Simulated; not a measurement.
# Mg6Pt2, PBE: a self-consistent calculation at fixed positions

Program: an electronic-structure code (development build), plane waves with its own PAW datasets. The cell is strained, with displaced atoms. It was generated, and needn't be a real material.

## Input

Lengths are in Å, energies in eV and positions fractional. Keys for the starting density, mixing and convergence are left out.

```yaml
crystal:
  lattice:
    - [4.562412, -0.033128, 0.002342]
    - [-2.309895, 3.996668, 0.014032]
    - [0.004259, 0.031919, 8.366933]
  atoms:
    - { symbol: Mg, position: [0.016858, 0.008874, 0.261584] }
    - { symbol: Mg, position: [0.988262, 0.997592, 0.740583] }
    - { symbol: Pt, position: [0.331239, 0.666385, 0.244624] }
    - { symbol: Pt, position: [0.661367, 0.323915, 0.757565] }
    - { symbol: Mg, position: [0.330304, 0.672318, 0.573753] }
    - { symbol: Mg, position: [0.667054, 0.337267, 0.085924] }
    - { symbol: Mg, position: [0.339414, 0.69091, 0.915347] }
    - { symbol: Mg, position: [0.648164, 0.318529, 0.419895] }
kpoints:
  mp_grid: { grid: [5, 5, 2], shift: [0.5, 0.5, 0.0] }
magnetization:
  spin_polarized: false
scf:
  occupations: { method: gaussian, width: 0.0192 }
  lower_state_search: "off"
hamiltonian:
  pseudopotentials: { kind: paw }
  xc: pbe
basis:
  ecutwfc: 420
```

## Result

- Free energy: -36593.2848 eV per cell, -4574.1606 eV per atom (its zero depends on the PAW datasets)
- Energy extrapolated to zero smearing: -36593.2841 eV per cell
- Valence electrons: 96
- k-points at the start of the run: 26
- Spin: not polarised

Electrons near each atom are the smooth valence density's integral over a sphere (radii in Å: Mg 1.40, Pt 1.40). The spheres may overlap, only waves up to 11 Å⁻¹ are summed, and the values aren't ionic charges.

| Atom | Electrons |
|---|---|
| Mg 1 | 9.17 |
| Mg 2 | 9.16 |
| Pt 3 | 17.04 |
| Pt 4 | 17.03 |
| Mg 5 | 9.02 |
| Mg 6 | 9.03 |
| Mg 7 | 9.03 |
| Mg 8 | 9.03 |

Long-wave Fourier components of the smooth valence density, as its integral over the cell times exp(-iG·r), in electrons:

| h k l | d, Å | Re | Im |
|---|---|---|---|
| 0 0 1 | 8.367 | -0.34 | -0.40 |
| 0 0 2 | 4.183 | -26.7 | 0.91 |
| 1 -1 0 | 3.983 | -14.8 | -0.74 |
| 0 1 0 | 3.980 | -11.0 | -0.30 |
| 1 0 0 | 3.933 | -14.6 | -0.99 |
| 0 1 1 | 3.605 | 7.01 | 1.73 |
| 1 -1 -1 | 3.600 | -9.74 | 0.23 |
| 1 -1 1 | 3.592 | 6.37 | -1.13 |
| 0 1 -1 | 3.583 | -9.55 | -0.85 |
| 1 0 1 | 3.566 | -11.3 | 0.86 |
| 1 0 -1 | 3.553 | 9.32 | 0.92 |
| 0 1 2 | 2.894 | -9.50 | 2.47 |
| 1 -1 -2 | 2.889 | -11.9 | 0.35 |
| 1 -1 2 | 2.881 | -9.67 | -0.51 |

This state isn't known to be the ground state.
